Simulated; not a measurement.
# O, a composed functional: a self-consistent calculation at fixed positions

Program: an electronic-structure code (development build), plane waves with its own PAW datasets. The system is an isolated atom, molecule or cluster in a periodic box.

## Input

Lengths are in Å, energies in eV and positions fractional. Keys for the starting density, mixing and convergence are left out.

```yaml
crystal:
  lattice:
    - [10.195912, 0.0, 0.0]
    - [0.0, 11.986568, 0.0]
    - [0.0, 0.0, 11.451953]
  atoms:
    - { symbol: O, position: [0.596152, 0.915092, 0.249067] }
kpoints:
  mp_grid: { grid: [1, 1, 1], shift: [0.0, 0.0, 0.0] }
magnetization:
  spin_polarized: false
scf:
  occupations: { method: fermi_dirac, width: 0.0114 }
  lower_state_search: "off"
hamiltonian:
  pseudopotentials: { kind: paw }
  xc: { exchange: pbe, correlation: lda }
basis:
  ecutwfc: 420
```

## Result

- Free energy: -568.2176 eV per cell, -568.2176 eV per atom (its zero depends on the PAW datasets)
- Energy extrapolated to zero smearing: -568.1959 eV per cell
- Valence electrons: 6
- k-points at the start of the run: 1
- Spin: not polarised

Electrons near each atom are the smooth valence density's integral over a sphere (radii in Å: O 0.95). The spheres may overlap, only waves up to 11 Å⁻¹ are summed, and the values aren't ionic charges.

| Atom | Electrons |
|---|---|
| O 1 | 5.00 |

Long-wave Fourier components of the smooth valence density, as its integral over the cell times exp(-iG·r), in electrons:

| h k l | d, Å | Re | Im |
|---|---|---|---|
| 0 1 0 | 11.987 | 5.04 | 2.98 |
| 0 0 1 | 11.452 | 0.03 | -5.84 |
| 1 0 0 | 10.196 | -4.77 | 3.29 |
| 0 1 1 | 8.280 | 2.93 | -4.89 |
| 0 1 -1 | 8.280 | -2.87 | 4.92 |
| 1 1 0 | 7.766 | -5.64 | 0.40 |
| 1 -1 0 | 7.766 | -2.37 | 5.14 |
| 1 0 1 | 7.615 | 3.18 | 4.66 |
| 1 0 -1 | 7.615 | -3.23 | -4.63 |
| 1 1 1 | 6.428 | 0.36 | 5.50 |
| 1 1 -1 | 6.428 | -0.42 | -5.49 |
| 1 -1 1 | 6.428 | 4.99 | 2.34 |
| 1 -1 -1 | 6.428 | -5.02 | -2.28 |
| 0 2 0 | 5.993 | 2.63 | 4.77 |

This state isn't known to be the ground state.
